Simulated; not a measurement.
# Bi4Pd2, r2SCAN +U: a self-consistent calculation at fixed positions

Program: an electronic-structure code (development build), plane waves with its own PAW datasets. The cell matches entry 9012855 of the Crystallography Open Database, at 1.028 times its volume per atom.

## Input

Lengths are in Å, energies in eV and positions fractional. Keys for the starting density, mixing and convergence are left out.

```yaml
crystal:
  lattice:
    - [6.42808695, 2.14437751, 0.0]
    - [6.42808695, -2.14437751, 0.0]
    - [1.24510127, 0.0, -5.57941801]
  atoms:
    - { symbol: Bi, position: [0.156, 0.156, 0.679] }
    - { symbol: Bi, position: [0.844, 0.844, 0.321] }
    - { symbol: Bi, position: [0.576, 0.576, 0.204] }
    - { symbol: Bi, position: [0.424, 0.424, 0.796] }
    - { symbol: Pd, position: [0.226, 0.226, 0.18] }
    - { symbol: Pd, position: [0.774, 0.774, 0.82] }
kpoints:
  mp_grid: { grid: [5, 5, 3], shift: [0.0, 0.0, 0.5] }
magnetization:
  spin_polarized: true
scf:
  occupations: { method: fermi_dirac }
hamiltonian:
  pseudopotentials: { kind: paw }
  xc: r2scan
  hubbard: { projectors: atomic, sites: [{ species: Pd, l: d, u_eff: 1.92 }] }
basis:
  ecutwfc: 500
```

## Result

- Free energy: -63616.3223 eV per cell, -10602.7204 eV per atom (its zero depends on the PAW datasets)
- Energy extrapolated to zero smearing: -63616.2850 eV per cell
- Valence electrons: 96
- k-points at the start of the run: 24
- Spin: collinear, with every site's spin moment under 0.01 μB

Electrons near each atom are the smooth valence density's integral over a sphere (radii in Å: Bi 1.40, Pd 1.40). The spheres may overlap, only waves up to 11 Å⁻¹ are summed, and the values aren't ionic charges.

| Atom | Electrons |
|---|---|
| Bi 1 | 12.79 |
| Bi 2 | 12.79 |
| Bi 3 | 12.79 |
| Bi 4 | 12.79 |
| Pd 5 | 17.40 |
| Pd 6 | 17.40 |

Long-wave Fourier components of the smooth valence density, as its integral over the cell times exp(-iG·r), in electrons:

| h k l | d, Å | Re | Im |
|---|---|---|---|
| 1 1 0 | 6.274 | -25.9 | 0.00 |
| 0 0 1 | 5.579 | 9.88 | 0.00 |
| 1 1 1 | 4.710 | -11.7 | 0.00 |
| 0 1 0 | 4.058 | -2.53 | 0.00 |
| 1 0 0 | 4.058 | -2.53 | 0.00 |
| 1 1 -1 | 3.780 | 1.69 | 0.00 |
| 0 1 1 | 3.398 | -8.93 | 0.00 |
| 1 0 1 | 3.398 | -8.93 | 0.00 |
| 0 1 -1 | 3.177 | -4.65 | 0.00 |
| 1 0 -1 | 3.177 | -4.65 | 0.00 |
| 2 2 0 | 3.137 | 2.75 | 0.00 |
| 2 2 1 | 3.031 | -0.76 | 0.00 |
| 1 2 0 | 2.994 | -27.8 | 0.00 |
| 2 1 0 | 2.994 | -27.8 | 0.00 |

This state isn't known to be the ground state.
